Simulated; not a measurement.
# MnRhV2As2, a composed functional: a self-consistent calculation at fixed positions

Program: an electronic-structure code (development build), plane waves with its own PAW datasets. The cell is a crystal's, with a point defect. It was generated, and needn't be a real material.

## Input

Lengths are in Å, energies in eV and positions fractional. Keys for the starting density, mixing and convergence are left out.

```yaml
crystal:
  lattice:
    - [3.73487, 0.003471, 0.000896]
    - [0.003471, 3.73221, -0.002826]
    - [0.001561, -0.004922, 6.494788]
  atoms:
    - { symbol: Mn, position: [0.014171, 0.567965, 0.365424] }
    - { symbol: Rh, position: [0.512553, 0.974039, 0.663003] }
    - { symbol: V, position: [0.032188, 0.017969, 0.984519] }
    - { symbol: V, position: [0.519189, 0.527074, 0.004942] }
    - { symbol: As, position: [0.9875, 0.509853, 0.706224] }
    - { symbol: As, position: [0.490427, 0.034012, 0.262299] }
kpoints:
  mp_grid: { grid: [5, 5, 3], shift: [0.5, 0.0, 0.0] }
magnetization:
  spin_polarized: false
scf:
  occupations: { method: fermi_dirac }
  lower_state_search: "off"
hamiltonian:
  pseudopotentials: { kind: paw }
  xc: { exchange: { slater: 0.89, pbe: 0.11 }, correlation: lda }
basis:
  ecutwfc: 420
```

## Result

- Free energy: -25460.0902 eV per cell, -4243.3484 eV per atom (its zero depends on the PAW datasets)
- Energy extrapolated to zero smearing: -25459.9536 eV per cell
- Valence electrons: 88
- k-points at the start of the run: 38
- Spin: not polarised

Electrons near each atom are the smooth valence density's integral over a sphere (radii in Å: Mn 1.40, Rh 1.40, V 1.40, As 1.40). The spheres may overlap, only waves up to 11 Å⁻¹ are summed, and the values aren't ionic charges.

| Atom | Electrons |
|---|---|
| Mn 1 | 14.51 |
| Rh 2 | 16.30 |
| V 3 | 12.42 |
| V 4 | 12.41 |
| As 5 | 14.54 |
| As 6 | 14.38 |

Long-wave Fourier components of the smooth valence density, as its integral over the cell times exp(-iG·r), in electrons:

| h k l | d, Å | Re | Im |
|---|---|---|---|
| 0 0 1 | 6.495 | 1.49 | 3.07 |
| 1 0 0 | 3.735 | -0.93 | -0.64 |
| 0 1 0 | 3.732 | 1.51 | 5.75 |
| 0 0 2 | 3.247 | -8.46 | -2.06 |
| 1 0 1 | 3.238 | -6.27 | 3.15 |
| 0 1 -1 | 3.238 | 3.77 | -1.25 |
| 1 0 -1 | 3.237 | -0.81 | -4.59 |
| 0 1 1 | 3.234 | 1.97 | -5.69 |
| 1 1 0 | 2.643 | -21.7 | 0.65 |
| 1 -1 0 | 2.638 | -21.1 | -4.97 |
| 0 1 -2 | 2.452 | -2.45 | 8.83 |
| 1 0 2 | 2.451 | 6.13 | 11.8 |
| 1 0 -2 | 2.450 | 1.79 | -13.5 |
| 1 1 -1 | 2.448 | 20.5 | -5.86 |

This state isn't known to be the ground state.
